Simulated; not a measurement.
# DyO6ReBa2, PBE: a self-consistent calculation at fixed positions

Program: an electronic-structure code (development build), plane waves with its own PAW datasets. The cell is strained, with displaced atoms. It was generated, and needn't be a real material.

## Input

Lengths are in Å, energies in eV and positions fractional. Keys for the starting density, mixing and convergence are left out.

```yaml
crystal:
  lattice:
    - [-0.00934, 4.289748, 4.334221]
    - [4.292819, 0.004579, 4.320301]
    - [4.301216, 4.284225, -0.003817]
  atoms:
    - { symbol: Dy, position: [0.518538, 0.480743, 0.498419] }
    - { symbol: O, position: [0.774159, 0.261561, 0.229013] }
    - { symbol: O, position: [0.235682, 0.809698, 0.209506] }
    - { symbol: O, position: [0.21095, 0.817532, 0.733036] }
    - { symbol: O, position: [0.777779, 0.276671, 0.711415] }
    - { symbol: O, position: [0.26857, 0.25664, 0.737216] }
    - { symbol: O, position: [0.792566, 0.708216, 0.313059] }
    - { symbol: Re, position: [0.058568, 0.965414, 0.982418] }
    - { symbol: Ba, position: [0.273172, 0.209579, 0.225931] }
    - { symbol: Ba, position: [0.782462, 0.737863, 0.752228] }
kpoints:
  mp_grid: { grid: [4, 4, 4], shift: [0.0, 0.5, 0.0] }
magnetization:
  spin_polarized: false
scf:
  occupations: { method: fermi_dirac }
  lower_state_search: "off"
hamiltonian:
  pseudopotentials: { kind: paw }
  xc: pbe
basis:
  ecutwfc: 420
```

## Result

- Free energy: -36781.1480 eV per cell, -3678.1148 eV per atom (its zero depends on the PAW datasets)
- Energy extrapolated to zero smearing: -36780.7516 eV per cell
- Valence electrons: 91
- k-points at the start of the run: 32
- Spin: not polarised

Electrons near each atom are the smooth valence density's integral over a sphere (radii in Å: Dy 1.40, O 0.95, Re 1.40, Ba 1.40). The spheres may overlap, only waves up to 11 Å⁻¹ are summed, and the values aren't ionic charges.

| Atom | Electrons |
|---|---|
| Dy 1 | 18.43 |
| O 2 | 5.61 |
| O 3 | 5.81 |
| O 4 | 5.79 |
| O 5 | 5.62 |
| O 6 | 5.65 |
| O 7 | 5.57 |
| Re 8 | 14.32 |
| Ba 9 | 7.36 |
| Ba 10 | 7.35 |

Long-wave Fourier components of the smooth valence density, as its integral over the cell times exp(-iG·r), in electrons:

| h k l | d, Å | Re | Im |
|---|---|---|---|
| 1 0 0 | 4.982 | -0.68 | -2.12 |
| 0 0 1 | 4.974 | -6.26 | 1.57 |
| 1 1 1 | 4.968 | -5.39 | -1.28 |
| 0 1 0 | 4.961 | -2.63 | -0.52 |
| 1 1 0 | 4.329 | 24.7 | -5.97 |
| 0 1 1 | 4.302 | 25.6 | 3.46 |
| 1 0 1 | 4.285 | 24.2 | -7.09 |
| 1 0 -1 | 3.058 | 17.6 | -8.71 |
| 2 1 1 | 3.049 | 18.9 | -0.94 |
| 1 2 1 | 3.045 | 18.3 | 5.83 |
| 0 1 -1 | 3.042 | 20.2 | 1.99 |
| 1 -1 0 | 3.036 | 17.5 | -16.9 |
| 1 1 2 | 3.035 | 17.4 | -3.50 |
| 2 1 0 | 2.611 | -3.17 | -2.73 |

This state isn't known to be the ground state.
